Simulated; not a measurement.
# Y2Cl2Mo2O8, r2SCAN: a self-consistent calculation at fixed positions

Program: an electronic-structure code (development build), plane waves with its own PAW datasets. The cell is strained, with displaced atoms. It was generated, and needn't be a real material.

## Input

Lengths are in Å, energies in eV and positions fractional. Keys for the starting density, mixing and convergence are left out.

```yaml
crystal:
  lattice:
    - [5.08656, 3.564277, -0.033135]
    - [5.131422, -3.627712, -0.045397]
    - [2.062964, -0.023576, -6.54353]
  atoms:
    - { symbol: "Y", position: [0.208864, 0.22437, 0.883814] }
    - { symbol: "Y", position: [0.770013, 0.782725, 0.113361] }
    - { symbol: Cl, position: [0.01993, 0.998044, 0.24994] }
    - { symbol: Cl, position: [0.987168, 0.986632, 0.764603] }
    - { symbol: Mo, position: [0.358526, 0.367997, 0.258413] }
    - { symbol: Mo, position: [0.644762, 0.634136, 0.737317] }
    - { symbol: O, position: [0.293188, 0.307106, 0.52664] }
    - { symbol: O, position: [0.709052, 0.696813, 0.466785] }
    - { symbol: O, position: [0.464078, 0.454804, 0.797048] }
    - { symbol: O, position: [0.540943, 0.53015, 0.202349] }
    - { symbol: O, position: [0.513749, 0.877389, 0.852938] }
    - { symbol: O, position: [0.12435, 0.50207, 0.146135] }
    - { symbol: O, position: [0.480156, 0.129618, 0.149939] }
    - { symbol: O, position: [0.902652, 0.50215, 0.849764] }
kpoints:
  mp_grid: { grid: [3, 3, 3], shift: [0.5, 0.0, 0.5] }
magnetization:
  spin_polarized: false
scf:
  occupations: { method: fermi_dirac }
  lower_state_search: "off"
hamiltonian:
  pseudopotentials: { kind: paw }
  xc: r2scan
basis:
  ecutwfc: 500
```

## Result

- Free energy: -24387.0864 eV per cell, -1741.9347 eV per atom (its zero depends on the PAW datasets)
- Energy extrapolated to zero smearing: -24387.0864 eV per cell
- Valence electrons: 112
- k-points at the start of the run: 14
- Spin: not polarised

Electrons near each atom are the smooth valence density's integral over a sphere (radii in Å: Y 1.40, Cl 1.28, Mo 1.40, O 0.95). The spheres may overlap, only waves up to 11 Å⁻¹ are summed, and the values aren't ionic charges.

| Atom | Electrons |
|---|---|
| Y 1 | 8.82 |
| Y 2 | 8.74 |
| Cl 3 | 6.26 |
| Cl 4 | 6.28 |
| Mo 5 | 15.24 |
| Mo 6 | 14.34 |
| O 7 | 5.79 |
| O 8 | 5.76 |
| O 9 | 5.77 |
| O 10 | 5.88 |
| O 11 | 5.82 |
| O 12 | 5.92 |
| O 13 | 5.90 |
| O 14 | 5.83 |

Long-wave Fourier components of the smooth valence density, as its integral over the cell times exp(-iG·r), in electrons:

| h k l | d, Å | Re | Im |
|---|---|---|---|
| 0 0 1 | 6.527 | 18.0 | -0.16 |
| 0 1 0 | 5.812 | -18.4 | 0.04 |
| 1 0 0 | 5.752 | -15.5 | -0.71 |
| 1 1 0 | 4.861 | -22.7 | 1.09 |
| 0 1 1 | 4.809 | -5.64 | -0.16 |
| 1 0 1 | 4.760 | -7.76 | 0.99 |
| 1 1 1 | 4.643 | 19.3 | -0.58 |
| 0 1 -1 | 3.986 | 9.11 | -0.23 |
| 1 0 -1 | 3.976 | 10.4 | -1.79 |
| 1 -1 0 | 3.596 | 44.5 | 0.14 |
| 1 1 -1 | 3.426 | -29.0 | 1.05 |
| 0 0 2 | 3.264 | -26.7 | 0.62 |
| 1 1 2 | 3.204 | -3.27 | -0.50 |
| 1 -1 -1 | 3.154 | -5.64 | 1.54 |

This state isn't known to be the ground state.
